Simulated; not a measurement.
# Sb2P2O8, RPBE: a self-consistent calculation at fixed positions

Program: an electronic-structure code (development build), plane waves with its own PAW datasets. The cell is a known structure type with other elements put in, at an estimated volume. It was generated, and needn't be a real material.

## Input

Lengths are in Å, energies in eV and positions fractional. Keys for the starting density, mixing and convergence are left out.

```yaml
crystal:
  lattice:
    - [4.841254, 0.0, 0.0]
    - [0.0, 7.003945, 0.0]
    - [-0.512746, 0.0, 4.64439]
  atoms:
    - { symbol: Sb, position: [0.144, 0.0, 0.175] }
    - { symbol: Sb, position: [0.856, 0.5, 0.825] }
    - { symbol: P, position: [0.31, 0.5, 0.325] }
    - { symbol: P, position: [0.69, 0.0, 0.675] }
    - { symbol: O, position: [0.22, 0.332, 0.125] }
    - { symbol: O, position: [0.78, 0.832, 0.875] }
    - { symbol: O, position: [0.108, 0.668, 0.257] }
    - { symbol: O, position: [0.892, 0.168, 0.743] }
    - { symbol: O, position: [0.607, 0.561, 0.278] }
    - { symbol: O, position: [0.393, 0.061, 0.722] }
    - { symbol: O, position: [0.3, 0.439, 0.64] }
    - { symbol: O, position: [0.7, 0.939, 0.36] }
kpoints:
  mp_grid: { grid: [4, 3, 4], shift: [0.0, 0.5, 0.5] }
magnetization:
  spin_polarized: false
scf:
  occupations: { method: fermi_dirac }
  lower_state_search: "off"
hamiltonian:
  pseudopotentials: { kind: paw }
  xc: rpbe
basis:
  ecutwfc: 420
```

## Result

- Free energy: -19056.9619 eV per cell, -1588.0802 eV per atom (its zero depends on the PAW datasets)
- Energy extrapolated to zero smearing: -19056.9619 eV per cell
- Valence electrons: 88
- k-points at the start of the run: 16
- Spin: not polarised

Electrons near each atom are the smooth valence density's integral over a sphere (radii in Å: Sb 1.40, P 1.39, O 0.95). The spheres may overlap, only waves up to 11 Å⁻¹ are summed, and the values aren't ionic charges.

| Atom | Electrons |
|---|---|
| Sb 1 | 12.57 |
| Sb 2 | 12.57 |
| P 3 | 9.86 |
| P 4 | 9.86 |
| O 5 | 5.90 |
| O 6 | 5.90 |
| O 7 | 5.89 |
| O 8 | 5.89 |
| O 9 | 5.84 |
| O 10 | 5.84 |
| O 11 | 5.86 |
| O 12 | 5.86 |

Long-wave Fourier components of the smooth valence density, as the integral over the cell of the density times exp(-iG·r), in electrons:

| h k l | d, Å | Re | Im |
|---|---|---|---|
| 1 0 0 | 4.812 | 10.5 | 0.00 |
| 0 0 1 | 4.644 | 5.95 | 0.00 |
| 1 1 0 | 3.966 | -9.35 | -0.59 |
| 1 -1 0 | 3.966 | 9.35 | -0.59 |
| 0 1 1 | 3.871 | 9.40 | -3.52 |
| 0 1 -1 | 3.871 | -9.40 | 3.52 |
| 1 0 -1 | 3.542 | 27.3 | 0.00 |
| 0 2 0 | 3.502 | 27.6 | -0.03 |
| 1 0 1 | 3.172 | -5.66 | 0.00 |
| 1 1 -1 | 3.160 | -5.01 | 2.37 |
| 1 -1 -1 | 3.160 | 5.01 | 2.37 |
| 1 1 1 | 2.890 | -1.57 | -19.0 |
| 1 -1 1 | 2.890 | 1.57 | -19.0 |
| 1 2 0 | 2.832 | -1.87 | -1.53 |

This state isn't known to be the ground state.
